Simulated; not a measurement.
# Mn4Rb2O6, PBE +U: a self-consistent calculation at fixed positions

Program: an electronic-structure code (development build), plane waves with its own PAW datasets. The cell is a known structure type with other elements put in, at an estimated volume. It was generated, and needn't be a real material.

## Input

Lengths are in Å, energies in eV and positions fractional. Keys for the starting density, mixing and convergence are left out.

```yaml
crystal:
  lattice:
    - [3.0746989, 5.32553195, 0.0]
    - [-3.0746989, 5.32553195, 0.0]
    - [-3.0746989, 1.77517433, 6.33773734]
  atoms:
    - { symbol: Mn, position: [0.0, 0.5, 0.0], spin: 4.5 }
    - { symbol: Mn, position: [0.5, 0.0, 0.0], spin: 4.5 }
    - { symbol: Mn, position: [0.5, 0.5, 0.0], spin: 4.5 }
    - { symbol: Mn, position: [0.0, 0.0, 0.0], spin: 4.5 }
    - { symbol: Rb, position: [0.1686, 0.6628, 0.5058] }
    - { symbol: Rb, position: [0.8314, 0.3372, 0.4942] }
    - { symbol: O, position: [0.1224, 0.7552, 0.8497] }
    - { symbol: O, position: [0.1224, 0.2727, 0.8497] }
    - { symbol: O, position: [0.6049, 0.2727, 0.8497] }
    - { symbol: O, position: [0.8776, 0.2448, 0.1503] }
    - { symbol: O, position: [0.3951, 0.7273, 0.1503] }
    - { symbol: O, position: [0.8776, 0.7273, 0.1503] }
kpoints:
  mp_grid: { grid: [4, 4, 3], shift: [0.0, 0.0, 0.5] }
magnetization:
  spin_polarized: true
scf:
  occupations: { method: fermi_dirac, width: 0.1443 }
hamiltonian:
  pseudopotentials: { kind: paw }
  xc: pbe
  hubbard:
    projectors: all-electron-ortho-atomic
    sites: [{ species: Mn, l: d, u_eff: 6.14 }]
basis:
  ecutwfc: 420
```

## Result

- Free energy: -25528.3778 eV per cell, -2127.3648 eV per atom (its zero depends on the PAW datasets)
- Energy extrapolated to zero smearing: -25528.2524 eV per cell
- Valence electrons: 114
- k-points at the start of the run: 17
- Spin: collinear
- Total spin moment of the cell: about 17.9 μB

Electrons near each atom are the smooth valence density's integral over a sphere (radii in Å: Mn 1.40, Rb 1.40, O 0.95). The spheres may overlap, only waves up to 11 Å⁻¹ are summed, and the values aren't ionic charges. The spin moments are the program's own, from other spheres that don't overlap.

| Atom | Electrons | Spin moment, μB |
|---|---|---|
| Mn 1 | 14.64 | 3.82 |
| Mn 2 | 14.64 | 3.82 |
| Mn 3 | 14.64 | 3.82 |
| Mn 4 | 14.66 | 3.94 |
| Rb 5 | 7.53 | 0.01 |
| Rb 6 | 7.53 | 0.01 |
| O 7 | 5.70 | -0.09 |
| O 8 | 5.70 | -0.09 |
| O 9 | 5.70 | -0.09 |
| O 10 | 5.70 | -0.09 |
| O 11 | 5.70 | -0.09 |
| O 12 | 5.70 | -0.09 |

Long-wave Fourier components of the smooth valence density, as its integral over the cell times exp(-iG·r), in electrons:

| h k l | d, Å | Re | Im |
|---|---|---|---|
| 0 0 1 | 6.338 | 59.5 | 0.00 |
| 1 0 0 | 5.128 | 14.0 | 0.00 |
| 0 1 1 | 5.128 | 14.0 | 0.00 |
| 1 1 0 | 5.128 | 14.0 | 0.00 |
| 1 1 1 | 4.646 | -9.43 | 0.00 |
| 0 1 0 | 4.646 | -9.43 | 0.00 |
| 1 0 -1 | 4.646 | -9.43 | 0.00 |
| 1 0 1 | 3.546 | 5.62 | 0.00 |
| 0 1 2 | 3.546 | 5.62 | 0.00 |
| 1 1 -1 | 3.546 | 5.62 | 0.00 |
| 0 0 2 | 3.169 | 42.2 | 0.00 |
| 0 1 -1 | 3.095 | -4.05 | 0.00 |
| 1 0 -2 | 3.095 | -4.05 | 0.00 |
| 1 1 2 | 3.095 | -4.05 | 0.00 |

This state isn't known to be the ground state.
